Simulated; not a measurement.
# KF6RhRb2, revPBE: a self-consistent calculation at fixed positions

Program: an electronic-structure code (development build), plane waves with its own PAW datasets. The cell is strained, with displaced atoms. It was generated, and needn't be a real material.

## Input

Lengths are in Å, energies in eV and positions fractional. Keys for the starting density, mixing and convergence are left out.

```yaml
crystal:
  lattice:
    - [0.085307, 4.470683, 4.349236]
    - [4.423754, -0.003464, 4.438008]
    - [4.248119, 4.383819, 0.172171]
  atoms:
    - { symbol: K, position: [0.49438, 0.494249, 0.49671] }
    - { symbol: F, position: [0.750078, 0.211719, 0.222192] }
    - { symbol: F, position: [0.216287, 0.750734, 0.228262] }
    - { symbol: F, position: [0.188387, 0.765819, 0.796562] }
    - { symbol: F, position: [0.756383, 0.241104, 0.773887] }
    - { symbol: F, position: [0.220422, 0.208829, 0.793851] }
    - { symbol: F, position: [0.770755, 0.79987, 0.217604] }
    - { symbol: Rh, position: [0.98847, 0.002704, 0.027976] }
    - { symbol: Rb, position: [0.259159, 0.235126, 0.272948] }
    - { symbol: Rb, position: [0.781636, 0.711187, 0.753133] }
kpoints:
  mp_grid: { grid: [4, 4, 4], shift: [0.0, 0.0, 0.0] }
magnetization:
  spin_polarized: false
scf:
  occupations: { method: fermi_dirac }
  lower_state_search: "off"
hamiltonian:
  pseudopotentials: { kind: paw }
  xc: revpbe
basis:
  ecutwfc: 420
```

## Result

- Free energy: -19357.3019 eV per cell, -1935.7302 eV per atom (its zero depends on the PAW datasets)
- Energy extrapolated to zero smearing: -19357.3017 eV per cell
- Valence electrons: 86
- k-points at the start of the run: 36
- Spin: not polarised

Electrons near each atom are the smooth valence density's integral over a sphere (radii in Å: K 1.40, F 0.96, Rh 1.40, Rb 1.40). The spheres may overlap, only waves up to 11 Å⁻¹ are summed, and the values aren't ionic charges.

| Atom | Electrons |
|---|---|
| K 1 | 7.99 |
| F 2 | 6.88 |
| F 3 | 6.75 |
| F 4 | 6.72 |
| F 5 | 6.69 |
| F 6 | 6.78 |
| F 7 | 6.81 |
| Rh 8 | 17.54 |
| Rb 9 | 7.47 |
| Rb 10 | 7.47 |

Long-wave Fourier components of the smooth valence density, as its integral over the cell times exp(-iG·r), in electrons:

| h k l | d, Å | Re | Im |
|---|---|---|---|
| 0 1 0 | 5.118 | 12.3 | -0.59 |
| 1 1 1 | 5.112 | 16.2 | -1.48 |
| 1 0 0 | 4.973 | 13.9 | 1.28 |
| 0 0 1 | 4.844 | 13.8 | -2.65 |
| 1 0 1 | 4.428 | 21.1 | 2.15 |
| 1 1 0 | 4.301 | 21.1 | 5.40 |
| 0 1 1 | 4.287 | 21.3 | -3.84 |
| 1 2 1 | 3.133 | 15.6 | -0.51 |
| 2 1 1 | 3.116 | 14.2 | 1.11 |
| 1 -1 0 | 3.114 | 14.0 | -2.93 |
| 0 1 -1 | 3.055 | 14.4 | 4.88 |
| 1 1 2 | 3.047 | 14.5 | -6.85 |
| 1 0 -1 | 2.948 | 14.3 | 0.10 |
| 1 -1 1 | 2.671 | 7.57 | -1.16 |

This state isn't known to be the ground state.
